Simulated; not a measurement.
# Cr2O8V2, PBE: a self-consistent calculation at fixed positions

Program: an electronic-structure code (development build), plane waves with its own PAW datasets. The cell is strained, with displaced atoms. It was generated, and needn't be a real material.

## Input

Lengths are in Å, energies in eV and positions fractional. Keys for the starting density, mixing and convergence are left out.

```yaml
crystal:
  lattice:
    - [2.78981878, 4.09353079, 0.02984279]
    - [2.80453969, -4.1035169, -0.01533693]
    - [-0.01557139, -0.03289951, -5.97747613]
  atoms:
    - { symbol: Cr, position: [0.99908465, 0.00496288, 0.99531509] }
    - { symbol: Cr, position: [0.99854034, 0.00270592, 0.49626604] }
    - { symbol: O, position: [0.24431672, 0.75690689, 0.97237524] }
    - { symbol: O, position: [0.75525418, 0.23685071, 0.47276623] }
    - { symbol: O, position: [0.76611169, 0.24512803, 0.0329222] }
    - { symbol: O, position: [0.24273381, 0.76530818, 0.52111158] }
    - { symbol: O, position: [0.73435655, 0.77764548, 0.7471957] }
    - { symbol: O, position: [0.27564201, 0.22263461, 0.25060268] }
    - { symbol: O, position: [0.77453953, 0.71362934, 0.24964524] }
    - { symbol: O, position: [0.22526638, 0.27172813, 0.74891184] }
    - { symbol: V, position: [0.35911225, 0.65424417, 0.75477956] }
    - { symbol: V, position: [0.64855545, 0.35742722, 0.24969649] }
kpoints:
  mp_grid: { grid: [4, 4, 3], shift: [0.5, 0.0, 0.0] }
magnetization:
  spin_polarized: false
scf:
  occupations: { method: fermi_dirac }
  lower_state_search: "off"
hamiltonian:
  pseudopotentials: { kind: paw }
  xc: pbe
basis:
  ecutwfc: 420
```

## Result

- Free energy: -17122.6577 eV per cell, -1426.8881 eV per atom (its zero depends on the PAW datasets)
- Energy extrapolated to zero smearing: -17122.4362 eV per cell
- Valence electrons: 102
- k-points at the start of the run: 24
- Spin: not polarised

Electrons near each atom are the smooth valence density's integral over a sphere (radii in Å: Cr 1.40, O 0.95, V 1.40). The spheres may overlap, only waves up to 11 Å⁻¹ are summed, and the values aren't ionic charges.

| Atom | Electrons |
|---|---|
| Cr 1 | 13.71 |
| Cr 2 | 13.76 |
| O 3 | 5.81 |
| O 4 | 5.79 |
| O 5 | 5.81 |
| O 6 | 5.73 |
| O 7 | 5.75 |
| O 8 | 5.75 |
| O 9 | 5.80 |
| O 10 | 5.72 |
| V 11 | 15.22 |
| V 12 | 15.80 |

Long-wave Fourier components of the smooth valence density, as its integral over the cell times exp(-iG·r), in electrons:

| h k l | d, Å | Re | Im |
|---|---|---|---|
| 0 0 1 | 5.977 | 0.12 | -0.34 |
| 0 1 0 | 4.628 | 11.7 | -0.23 |
| 1 0 0 | 4.613 | 11.5 | 0.49 |
| 1 -1 0 | 4.098 | 15.4 | 0.01 |
| 1 0 -1 | 3.671 | -17.8 | -0.25 |
| 0 1 1 | 3.663 | -18.9 | 1.10 |
| 0 1 -1 | 3.656 | 17.5 | -1.03 |
| 1 0 1 | 3.633 | 17.9 | -0.29 |
| 1 -1 -1 | 3.398 | 22.5 | 0.28 |
| 1 -1 1 | 3.363 | -22.7 | 1.10 |
| 0 0 2 | 2.989 | 0.90 | 1.28 |
| 1 1 0 | 2.797 | 33.1 | -1.72 |
| 1 1 -1 | 2.538 | 0.50 | -0.23 |
| 1 1 1 | 2.528 | 0.06 | -0.70 |

This state isn't known to be the ground state.
